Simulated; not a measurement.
# SeYb, r2SCAN: a self-consistent calculation at fixed positions

Program: an electronic-structure code (development build), plane waves with its own PAW datasets. The cell is a known structure type with other elements put in, at an estimated volume. It was generated, and needn't be a real material.

## Input

Lengths are in Å, energies in eV and positions fractional. Keys for the starting density, mixing and convergence are left out.

```yaml
crystal:
  lattice:
    - [0.0, 2.836058, 2.836058]
    - [2.836058, 0.0, 2.836058]
    - [2.836058, 2.836058, 0.0]
  atoms:
    - { symbol: Se, position: [0.5, 0.5, 0.5] }
    - { symbol: Yb, position: [0.0, 0.0, 0.0] }
kpoints:
  mp_grid: { grid: [6, 6, 6], shift: [0.0, 0.0, 0.0] }
magnetization:
  spin_polarized: false
scf:
  occupations: { method: fermi_dirac }
  lower_state_search: standard
hamiltonian:
  pseudopotentials: { kind: paw }
  xc: r2scan
basis:
  ecutwfc: 500
```

## Result

- Free energy: -19288.4649 eV per cell, -9644.2325 eV per atom (its zero depends on the PAW datasets)
- Energy extrapolated to zero smearing: -19288.4384 eV per cell
- Valence electrons: 40
- k-points at the start of the run: 16
- Spin: not polarised

Electrons near each atom are the smooth valence density's integral over a sphere (radii in Å: Se 1.40, Yb 1.40). The spheres may overlap, only waves up to 11 Å⁻¹ are summed, and the values aren't ionic charges.

| Atom | Electrons |
|---|---|
| Se 1 | 15.25 |
| Yb 2 | 22.14 |

Long-wave Fourier components of the smooth valence density, as its integral over the cell times exp(-iG·r), in electrons:

| h k l | d, Å | Re | Im |
|---|---|---|---|
| 0 0 1 | 3.275 | 5.73 | 0.00 |
| 0 1 0 | 3.275 | 5.73 | 0.00 |
| 1 0 0 | 3.275 | 5.73 | 0.00 |
| 1 1 1 | 3.275 | 5.73 | 0.00 |
| 0 1 1 | 2.836 | 26.5 | 0.00 |
| 1 0 1 | 2.836 | 26.5 | 0.00 |
| 1 1 0 | 2.836 | 26.5 | 0.00 |
| 1 2 1 | 2.005 | 19.8 | 0.00 |
| 2 1 1 | 2.005 | 19.8 | 0.00 |
| 0 1 -1 | 2.005 | 19.8 | 0.00 |
| 1 0 -1 | 2.005 | 19.8 | 0.00 |
| 1 1 2 | 2.005 | 19.8 | 0.00 |
| 1 -1 0 | 2.005 | 19.8 | 0.00 |
| 0 1 2 | 1.710 | 3.37 | 0.00 |

This state isn't known to be the ground state.
